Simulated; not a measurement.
# Ge2Tm2RbHgF3, a composed functional: a self-consistent calculation at fixed positions

Program: an electronic-structure code (development build), plane waves with its own PAW datasets. The cell is a stack of two films. It was generated, and needn't be a real material.

## Input

Lengths are in Å, energies in eV and positions fractional. Keys for the starting density, mixing and convergence are left out.

```yaml
crystal:
  lattice:
    - [4.017957, 0.019964, 0.037491]
    - [0.019964, 4.13591, 0.067095]
    - [0.110923, 0.198513, 11.85234]
  atoms:
    - { symbol: Ge, position: [0.363331, 0.968787, 0.066062] }
    - { symbol: Ge, position: [0.38934, 0.983467, 0.29707] }
    - { symbol: Tm, position: [0.942285, 0.522902, 0.167592] }
    - { symbol: Tm, position: [0.926367, 0.516936, 0.414067] }
    - { symbol: Rb, position: [0.307077, 0.228839, 0.646454] }
    - { symbol: Hg, position: [0.834183, 0.761123, 0.868782] }
    - { symbol: F, position: [0.771512, 0.775749, 0.641672] }
    - { symbol: F, position: [0.314851, 0.805252, 0.867742] }
    - { symbol: F, position: [0.802448, 0.294865, 0.862222] }
kpoints:
  mp_grid: { grid: [5, 4, 2], shift: [0.5, 0.0, 0.0] }
magnetization:
  spin_polarized: false
scf:
  occupations: { method: fermi_dirac }
  lower_state_search: "off"
hamiltonian:
  pseudopotentials: { kind: paw }
  xc: { exchange: { b88: 0.35, rpbe: 0.65 }, correlation: pbesol }
basis:
  ecutwfc: 420
```

## Result

- Free energy: -54076.8113 eV per cell, -6008.5346 eV per atom (its zero depends on the PAW datasets)
- Energy extrapolated to zero smearing: -54076.4587 eV per cell
- Valence electrons: 124
- k-points at the start of the run: 22
- Spin: not polarised

Electrons near each atom are the smooth valence density's integral over a sphere (radii in Å: Ge 1.40, Tm 1.40, Rb 1.40, Hg 1.40, F 0.96). The spheres may overlap, only waves up to 11 Å⁻¹ are summed, and the values aren't ionic charges.

| Atom | Electrons |
|---|---|
| Ge 1 | 12.73 |
| Ge 2 | 12.86 |
| Tm 3 | 20.89 |
| Tm 4 | 20.86 |
| Rb 5 | 7.48 |
| Hg 6 | 18.98 |
| F 7 | 6.66 |
| F 8 | 6.80 |
| F 9 | 6.77 |

Long-wave Fourier components of the smooth valence density, as its integral over the cell times exp(-iG·r), in electrons:

| h k l | d, Å | Re | Im |
|---|---|---|---|
| 0 0 1 | 11.846 | 13.2 | -12.7 |
| 0 0 2 | 5.923 | -9.20 | 15.4 |
| 0 1 0 | 4.134 | -10.7 | 23.6 |
| 1 0 0 | 4.017 | 23.3 | 13.0 |
| 0 0 3 | 3.949 | -16.0 | -0.28 |
| 0 1 1 | 3.944 | 7.24 | 22.9 |
| 0 1 -1 | 3.864 | 18.8 | -1.26 |
| 1 0 1 | 3.826 | -15.0 | -8.72 |
| 1 0 -1 | 3.783 | 6.74 | 6.00 |
| 0 1 2 | 3.443 | -12.5 | -2.98 |
| 1 0 2 | 3.354 | -13.3 | 6.94 |
| 0 1 -2 | 3.339 | 9.36 | 1.87 |
| 1 0 -2 | 3.297 | 14.5 | -8.02 |
| 0 0 4 | 2.962 | -45.0 | 8.10 |

This state isn't known to be the ground state.
